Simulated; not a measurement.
# CuAs2K4, PBE: a self-consistent calculation at fixed positions

Program: an electronic-structure code (development build), plane waves with its own PAW datasets. The cell is a known structure type with other elements put in, at an estimated volume. It was generated, and needn't be a real material.

## Input

Lengths are in Å, energies in eV and positions fractional. Keys for the starting density, mixing and convergence are left out.

```yaml
crystal:
  lattice:
    - [2.832906, 4.906732, 0.0]
    - [-2.832906, 4.906732, 0.0]
    - [-2.832906, 1.635574, 9.076309]
  atoms:
    - { symbol: Cu, position: [0.0, 0.0, 0.0] }
    - { symbol: As, position: [0.08893, 0.82214, 0.26679] }
    - { symbol: As, position: [0.91107, 0.17786, 0.73321] }
    - { symbol: K, position: [0.3879, 0.2242, 0.1637] }
    - { symbol: K, position: [0.6121, 0.7758, 0.8363] }
    - { symbol: K, position: [0.20832, 0.58336, 0.62496] }
    - { symbol: K, position: [0.79168, 0.41664, 0.37504] }
kpoints:
  mp_grid: { grid: [4, 4, 2], shift: [0.0, 0.0, 0.5] }
magnetization:
  spin_polarized: false
scf:
  occupations: { method: fermi_dirac, width: 0.0994 }
  lower_state_search: "off"
hamiltonian:
  pseudopotentials: { kind: paw }
  xc: pbe
basis:
  ecutwfc: 420
```

## Result

- Free energy: -22490.7694 eV per cell, -3212.9671 eV per atom (its zero depends on the PAW datasets)
- Energy extrapolated to zero smearing: -22490.6834 eV per cell
- Valence electrons: 85
- k-points at the start of the run: 10
- Spin: not polarised

Electrons near each atom are the smooth valence density's integral over a sphere (radii in Å: Cu 1.40, As 1.40, K 1.40). The spheres may overlap, only waves up to 11 Å⁻¹ are summed, and the values aren't ionic charges.

| Atom | Electrons |
|---|---|
| Cu 1 | 18.34 |
| As 2 | 13.95 |
| As 3 | 13.95 |
| K 4 | 7.83 |
| K 5 | 7.83 |
| K 6 | 7.84 |
| K 7 | 7.84 |

Long-wave Fourier components of the smooth valence density, as its integral over the cell times exp(-iG·r), in electrons:

| h k l | d, Å | Re | Im |
|---|---|---|---|
| 0 0 1 | 9.076 | 12.2 | 0.00 |
| 1 0 0 | 4.829 | 31.9 | 0.00 |
| 0 1 1 | 4.829 | 31.9 | 0.00 |
| 1 1 0 | 4.829 | 31.9 | 0.00 |
| 0 1 0 | 4.616 | 18.4 | 0.00 |
| 1 0 -1 | 4.616 | 18.4 | 0.00 |
| 1 1 1 | 4.616 | 18.4 | 0.00 |
| 0 0 2 | 4.538 | -14.2 | 0.00 |
| 0 1 2 | 3.981 | -4.08 | 0.00 |
| 1 0 1 | 3.981 | -4.07 | 0.00 |
| 1 1 -1 | 3.981 | -4.07 | 0.00 |
| 1 0 -2 | 3.645 | 16.7 | 0.00 |
| 0 1 -1 | 3.645 | 16.7 | 0.00 |
| 1 1 2 | 3.645 | 16.7 | 0.00 |

This state isn't known to be the ground state.
